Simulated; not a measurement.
# MgAu, r2SCAN: a self-consistent calculation at fixed positions

Program: an electronic-structure code (development build), plane waves with its own PAW datasets. The cell is a known structure type with other elements put in, at an estimated volume. It was generated, and needn't be a real material.

## Input

Lengths are in Å, energies in eV and positions fractional. Keys for the starting density, mixing and convergence are left out.

```yaml
crystal:
  lattice:
    - [3.214328, 0.0, 0.0]
    - [0.0, 3.214328, 0.0]
    - [0.0, 0.0, 3.214328]
  atoms:
    - { symbol: Mg, position: [0.5, 0.5, 0.5] }
    - { symbol: Au, position: [0.0, 0.0, 0.0] }
kpoints:
  mp_grid: { grid: [6, 6, 6], shift: [0.5, 0.5, 0.5] }
magnetization:
  spin_polarized: false
scf:
  occupations: { method: fermi_dirac }
  lower_state_search: "off"
hamiltonian:
  pseudopotentials: { kind: paw }
  xc: r2scan
basis:
  ecutwfc: 500
```

## Result

- Free energy: -15091.1421 eV per cell, -7545.5710 eV per atom (its zero depends on the PAW datasets)
- Energy extrapolated to zero smearing: -15091.1337 eV per cell
- Valence electrons: 29
- k-points at the start of the run: 10
- Spin: not polarised

Electrons near each atom are the smooth valence density's integral over a sphere (radii in Å: Mg 1.40, Au 1.40). The spheres may overlap, only waves up to 11 Å⁻¹ are summed, and the values aren't ionic charges.

| Atom | Electrons |
|---|---|
| Mg 1 | 9.16 |
| Au 2 | 17.97 |

Long-wave Fourier components of the smooth valence density, as its integral over the cell times exp(-iG·r), in electrons:

| h k l | d, Å | Re | Im |
|---|---|---|---|
| 0 0 1 | 3.214 | 5.12 | 0.00 |
| 0 1 0 | 3.214 | 5.12 | 0.00 |
| 1 0 0 | 3.214 | 5.12 | 0.00 |
| 0 1 1 | 2.273 | 14.7 | 0.00 |
| 0 1 -1 | 2.273 | 14.7 | 0.00 |
| 1 0 1 | 2.273 | 14.7 | 0.00 |
| 1 0 -1 | 2.273 | 14.7 | 0.00 |
| 1 1 0 | 2.273 | 14.7 | 0.00 |
| 1 -1 0 | 2.273 | 14.7 | 0.00 |
| 1 1 1 | 1.856 | 0.64 | 0.00 |
| 1 1 -1 | 1.856 | 0.64 | 0.00 |
| 1 -1 1 | 1.856 | 0.64 | 0.00 |
| 1 -1 -1 | 1.856 | 0.64 | 0.00 |
| 0 0 2 | 1.607 | 9.41 | 0.00 |

This state isn't known to be the ground state.
